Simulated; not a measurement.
# Ga2Ho2, RPBE: a self-consistent calculation at fixed positions

Program: an electronic-structure code (development build), plane waves with its own PAW datasets. The cell is a known structure type with other elements put in, at an estimated volume. It was generated, and needn't be a real material.

## Input

Lengths are in Å, energies in eV and positions fractional. Keys for the starting density, mixing and convergence are left out.

```yaml
crystal:
  lattice:
    - [4.285062, 0.0, 0.0]
    - [2.142531, -5.475413, 0.0]
    - [0.0, 0.0, -4.052872]
  atoms:
    - { symbol: Ga, position: [0.426, 0.148, 0.75] }
    - { symbol: Ga, position: [0.574, 0.852, 0.25] }
    - { symbol: Ho, position: [0.14, 0.72, 0.75] }
    - { symbol: Ho, position: [0.86, 0.28, 0.25] }
kpoints:
  mp_grid: { grid: [5, 4, 5], shift: [0.5, 0.0, 0.5] }
magnetization:
  spin_polarized: false
scf:
  occupations: { method: fermi_dirac, width: 0.0914 }
  lower_state_search: "off"
hamiltonian:
  pseudopotentials: { kind: paw }
  xc: rpbe
basis:
  ecutwfc: 420
```

## Result

- Free energy: -30236.1084 eV per cell, -7559.0271 eV per atom (its zero depends on the PAW datasets)
- Energy extrapolated to zero smearing: -30235.4931 eV per cell
- Valence electrons: 68
- k-points at the start of the run: 33
- Spin: not polarised

Electrons near each atom are the smooth valence density's integral over a sphere (radii in Å: Ga 1.40, Ho 1.40). The spheres may overlap, only waves up to 11 Å⁻¹ are summed, and the values aren't ionic charges.

| Atom | Electrons |
|---|---|
| Ga 1 | 12.20 |
| Ga 2 | 12.20 |
| Ho 3 | 18.94 |
| Ho 4 | 18.94 |

Long-wave Fourier components of the smooth valence density, as its integral over the cell times exp(-iG·r), in electrons:

| h k l | d, Å | Re | Im |
|---|---|---|---|
| 0 1 0 | 5.475 | 7.08 | 0.00 |
| 1 0 0 | 3.990 | 1.72 | 0.00 |
| 1 1 0 | 3.990 | 1.72 | 0.00 |
| 0 1 1 | 3.258 | -12.8 | 0.00 |
| 0 1 -1 | 3.258 | 12.8 | 0.00 |
| 1 0 1 | 2.844 | 28.1 | 0.00 |
| 1 0 -1 | 2.844 | -28.1 | 0.00 |
| 1 1 1 | 2.844 | -28.1 | 0.00 |
| 1 1 -1 | 2.844 | 28.1 | 0.00 |
| 1 2 0 | 2.779 | -25.5 | 0.00 |
| 1 -1 0 | 2.779 | -25.5 | 0.00 |
| 0 2 0 | 2.738 | -28.7 | 0.00 |
| 1 2 1 | 2.292 | -25.5 | 0.00 |
| 1 2 -1 | 2.292 | 25.5 | 0.00 |

This state isn't known to be the ground state.
